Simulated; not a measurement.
# Y4V4O16, r2SCAN: a self-consistent calculation at fixed positions

Program: an electronic-structure code (development build), plane waves with its own PAW datasets. The cell is disordered. It was generated, and needn't be a real material.

## Input

Lengths are in Å, energies in eV and positions fractional. Keys for the starting density, mixing and convergence are left out.

```yaml
crystal:
  lattice:
    - [7.519795, -1.061278, -0.211916]
    - [-1.115351, 6.538117, -0.785914]
    - [-0.661562, -0.484868, 6.929293]
  atoms:
    - { symbol: "Y", position: [0.432316, 0.250762, 0.278571] }
    - { symbol: "Y", position: [0.048981, 0.723699, 0.435582] }
    - { symbol: "Y", position: [0.01632, 0.397009, 0.907166] }
    - { symbol: "Y", position: [0.533502, 0.757796, 0.4994] }
    - { symbol: V, position: [0.456058, 0.555638, 0.981788], spin: 2.0 }
    - { symbol: V, position: [0.262736, 0.854667, 0.905845], spin: 2.0 }
    - { symbol: V, position: [0.842955, 0.231118, 0.299924], spin: 2.0 }
    - { symbol: V, position: [0.602147, 0.22603, 0.693156], spin: 2.0 }
    - { symbol: O, position: [0.978389, 0.034475, 0.093029] }
    - { symbol: O, position: [0.774803, 0.522335, 0.600174] }
    - { symbol: O, position: [0.596922, 0.936714, 0.068124] }
    - { symbol: O, position: [0.244302, 0.151314, 0.781534] }
    - { symbol: O, position: [0.962309, 0.767746, 0.987597] }
    - { symbol: O, position: [0.366803, 0.377064, 0.649589] }
    - { symbol: O, position: [0.874797, 0.784269, 0.725866] }
    - { symbol: O, position: [0.5357, 0.137398, 0.973002] }
    - { symbol: O, position: [0.748838, 0.82943, 0.934593] }
    - { symbol: O, position: [0.174739, 0.404581, 0.374005] }
    - { symbol: O, position: [0.23591, 0.555428, 0.654895] }
    - { symbol: O, position: [0.287148, 0.096331, 0.545575] }
    - { symbol: O, position: [0.799538, 0.010494, 0.774006] }
    - { symbol: O, position: [0.712646, 0.80012, 0.207393] }
    - { symbol: O, position: [0.746762, 0.559608, 0.902621] }
    - { symbol: O, position: [0.038254, 0.020171, 0.857802] }
kpoints:
  mp_grid: { grid: [3, 3, 3], shift: [0.5, 0.5, 0.0] }
magnetization:
  spin_polarized: true
scf:
  occupations: { method: fermi_dirac }
hamiltonian:
  pseudopotentials: { kind: paw }
  xc: r2scan
basis:
  ecutwfc: 500
```

## Result

- Free energy: -36160.0771 eV per cell, -1506.6699 eV per atom (its zero depends on the PAW datasets)
- Energy extrapolated to zero smearing: -36159.9272 eV per cell
- Valence electrons: 192
- k-points at the start of the run: 14
- Spin: collinear
- Total spin moment of the cell: about 3.6 μB

Electrons near each atom are the smooth valence density's integral over a sphere (radii in Å: Y 1.40, V 1.40, O 0.95). The spheres may overlap, only waves up to 11 Å⁻¹ are summed, and the values aren't ionic charges. The spin moments are the program's own, from other spheres that don't overlap.

| Atom | Electrons | Spin moment, μB |
|---|---|---|
| Y 1 | 8.74 | 0.08 |
| Y 2 | 8.61 | 0.01 |
| Y 3 | 8.67 | 0.07 |
| Y 4 | 8.63 | -0.03 |
| V 5 | 11.74 | 2.30 |
| V 6 | 11.83 | 2.18 |
| V 7 | 11.65 | 2.46 |
| V 8 | 11.86 | -1.94 |
| O 9 | 5.47 | -0.44 |
| O 10 | 5.52 | -0.04 |
| O 11 | 5.47 | -0.06 |
| O 12 | 5.48 | -0.20 |
| O 13 | 5.49 | -0.13 |
| O 14 | 5.52 | -0.41 |
| O 15 | 5.53 | -0.30 |
| O 16 | 5.57 | 0.01 |
| O 17 | 5.41 | -0.79 |
| O 18 | 5.49 | -0.14 |
| O 19 | 5.51 | -0.24 |
| O 20 | 5.54 | -0.09 |
| O 21 | 5.56 | -0.25 |
| O 22 | 5.50 | -0.14 |
| O 23 | 5.55 | 0.13 |
| O 24 | 5.53 | -0.10 |

Long-wave Fourier components of the smooth valence density, as its integral over the cell times exp(-iG·r), in electrons:

| h k l | d, Å | Re | Im |
|---|---|---|---|
| 1 0 0 | 7.141 | -4.92 | 7.29 |
| 0 0 1 | 6.774 | 18.5 | 27.2 |
| 0 1 0 | 6.227 | 5.83 | 0.20 |
| 1 -1 0 | 5.697 | 11.0 | -3.82 |
| 1 0 -1 | 5.402 | -3.79 | 9.83 |
| 0 1 -1 | 5.167 | 19.8 | 13.4 |
| 1 0 1 | 4.539 | 8.36 | 5.84 |
| 1 -1 1 | 4.489 | 25.5 | 9.75 |
| 1 -1 -1 | 4.241 | -8.31 | 0.24 |
| 0 1 1 | 4.163 | 9.38 | 13.1 |
| 1 1 0 | 4.083 | -1.77 | 16.2 |
| 1 1 -1 | 3.937 | 12.0 | -7.61 |
| 2 -1 0 | 3.650 | -7.17 | -0.23 |
| 2 0 0 | 3.571 | -2.48 | 6.05 |

This state isn't known to be the ground state.
